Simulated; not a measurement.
# H, r2SCAN: a self-consistent calculation at fixed positions

Program: an electronic-structure code (development build), plane waves with its own PAW datasets. The cell is a known structure type with other elements put in, at an estimated volume. It was generated, and needn't be a real material.

## Input

Lengths are in Å, energies in eV and positions fractional. Keys for the starting density, mixing and convergence are left out.

```yaml
crystal:
  lattice:
    - [-1.155067, 1.155067, 1.155067]
    - [1.155067, -1.155067, 1.155067]
    - [1.155067, 1.155067, -1.155067]
  atoms:
    - { symbol: H, position: [0.0, 0.0, 0.0] }
kpoints:
  mp_grid: { grid: [11, 11, 11], shift: [0.0, 0.0, 0.0] }
magnetization:
  spin_polarized: false
scf:
  occupations: { method: fermi_dirac, width: 0.0541 }
  lower_state_search: "off"
hamiltonian:
  pseudopotentials: { kind: paw }
  xc: r2scan
basis:
  ecutwfc: 500
```

## Result

- Free energy: -14.1623 eV per cell, -14.1623 eV per atom (its zero depends on the PAW datasets)
- Energy extrapolated to zero smearing: -14.1613 eV per cell
- Valence electrons: 1
- k-points at the start of the run: 56
- Spin: not polarised

Electrons near each atom are the smooth valence density's integral over a sphere (radii in Å: H 0.66). The spheres may overlap, only waves up to 11 Å⁻¹ are summed, and the values aren't ionic charges.

| Atom | Electrons |
|---|---|
| H 1 | 0.41 |

Long-wave Fourier components of the smooth valence density, as its integral over the cell times exp(-iG·r), in electrons:

| h k l | d, Å | Re | Im |
|---|---|---|---|
| 0 0 1 | 1.633 | 0.19 | 0.00 |
| 0 1 0 | 1.633 | 0.19 | 0.00 |
| 0 1 -1 | 1.633 | 0.19 | 0.00 |
| 1 0 0 | 1.633 | 0.19 | 0.00 |
| 1 0 -1 | 1.633 | 0.19 | 0.00 |
| 1 -1 0 | 1.633 | 0.19 | 0.00 |
| 1 1 -1 | 1.155 | 0.08 | 0.00 |
| 1 -1 1 | 1.155 | 0.08 | 0.00 |
| 1 -1 -1 | 1.155 | 0.08 | 0.00 |
| 0 1 1 | 0.943 | 0.04 | 0.00 |
| 0 1 -2 | 0.943 | 0.04 | 0.00 |
| 0 2 -1 | 0.943 | 0.04 | 0.00 |
| 1 0 1 | 0.943 | 0.04 | 0.00 |
| 1 0 -2 | 0.943 | 0.04 | 0.00 |

This state isn't known to be the ground state.
